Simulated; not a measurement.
# Bi2Cd2O2Se4, a composed functional: a self-consistent calculation at fixed positions

Program: an electronic-structure code (development build), plane waves with its own PAW datasets. The cell is a known structure type with other elements put in, at an estimated volume. It was generated, and needn't be a real material.

## Input

Lengths are in Å, energies in eV and positions fractional. Keys for the starting density, mixing and convergence are left out.

```yaml
crystal:
  lattice:
    - [0.0, 3.873012, 0.0]
    - [6.309813, -1.936506, 0.0]
    - [0.144637, 0.0, -9.416261]
  atoms:
    - { symbol: Bi, position: [0.28679, 0.57358, 0.31286] }
    - { symbol: Bi, position: [0.71321, 0.42642, 0.68714] }
    - { symbol: Cd, position: [0.0, 0.0, 0.5] }
    - { symbol: Cd, position: [0.0, 0.0, 0.0] }
    - { symbol: O, position: [0.36088, 0.72176, 0.9234] }
    - { symbol: O, position: [0.63912, 0.27824, 0.0766] }
    - { symbol: Se, position: [0.92128, 0.84256, 0.25835] }
    - { symbol: Se, position: [0.07872, 0.15744, 0.74165] }
    - { symbol: Se, position: [0.35803, 0.71606, 0.55798] }
    - { symbol: Se, position: [0.64197, 0.28394, 0.44202] }
kpoints:
  mp_grid: { grid: [3, 2, 1], shift: [0, 0, 0] }
magnetization:
  spin_polarized: false
scf:
  occupations: { method: fermi_dirac }
hamiltonian:
  pseudopotentials: { kind: paw }
  xc: { preset: r2scan0, exx: 0.315 }
total_charge: -1
basis:
  ecutwfc: 500
```

## Result

The hybrid ran on the mesh above. Its free energy and density were then corrected to a 5×3×2 mesh, by adding the change that an r2SCAN run showed between the two meshes.

- Free energy: -64379.1519 eV per cell, -6437.9152 eV per atom (its zero depends on the PAW datasets)
- Valence electrons: 147
- k-points at the start of the run: 4
- Spin: not polarised

Electrons near each atom are the smooth valence density's integral over a sphere (radii in Å: Bi 1.40, Cd 1.40, O 0.95, Se 1.40). The spheres may overlap, only waves up to 11 Å⁻¹ are summed, and the values aren't ionic charges.

| Atom | Electrons |
|---|---|
| Bi 1 | 12.90 |
| Bi 2 | 12.90 |
| Cd 3 | 19.00 |
| Cd 4 | 18.50 |
| O 5 | 5.37 |
| O 6 | 5.37 |
| Se 7 | 15.34 |
| Se 8 | 15.34 |
| Se 9 | 15.37 |
| Se 10 | 15.37 |

Long-wave Fourier components of the smooth valence density, as its integral over the cell times exp(-iG·r), in electrons:

| h k l | d, Å | Re | Im |
|---|---|---|---|
| 0 0 1 | 9.416 | -30.1 | 0.00 |
| 0 1 0 | 6.309 | 21.1 | 0.00 |
| 0 1 1 | 5.279 | 28.8 | 0.00 |
| 0 1 -1 | 5.205 | -6.99 | 0.00 |
| 0 0 2 | 4.708 | 17.5 | 0.00 |
| 0 1 2 | 3.801 | 23.6 | 0.00 |
| 0 1 -2 | 3.746 | 24.6 | 0.00 |
| 1 0 0 | 3.703 | 25.6 | 0.00 |
| 1 -1 0 | 3.703 | 25.6 | 0.00 |
| 1 0 1 | 3.451 | 14.0 | 0.00 |
| 1 -1 -1 | 3.451 | 14.0 | 0.00 |
| 1 0 -1 | 3.440 | 3.53 | 0.00 |
| 1 -1 1 | 3.440 | 3.50 | 0.00 |
| 0 2 0 | 3.155 | -0.65 | 0.00 |

This state isn't known to be the ground state.
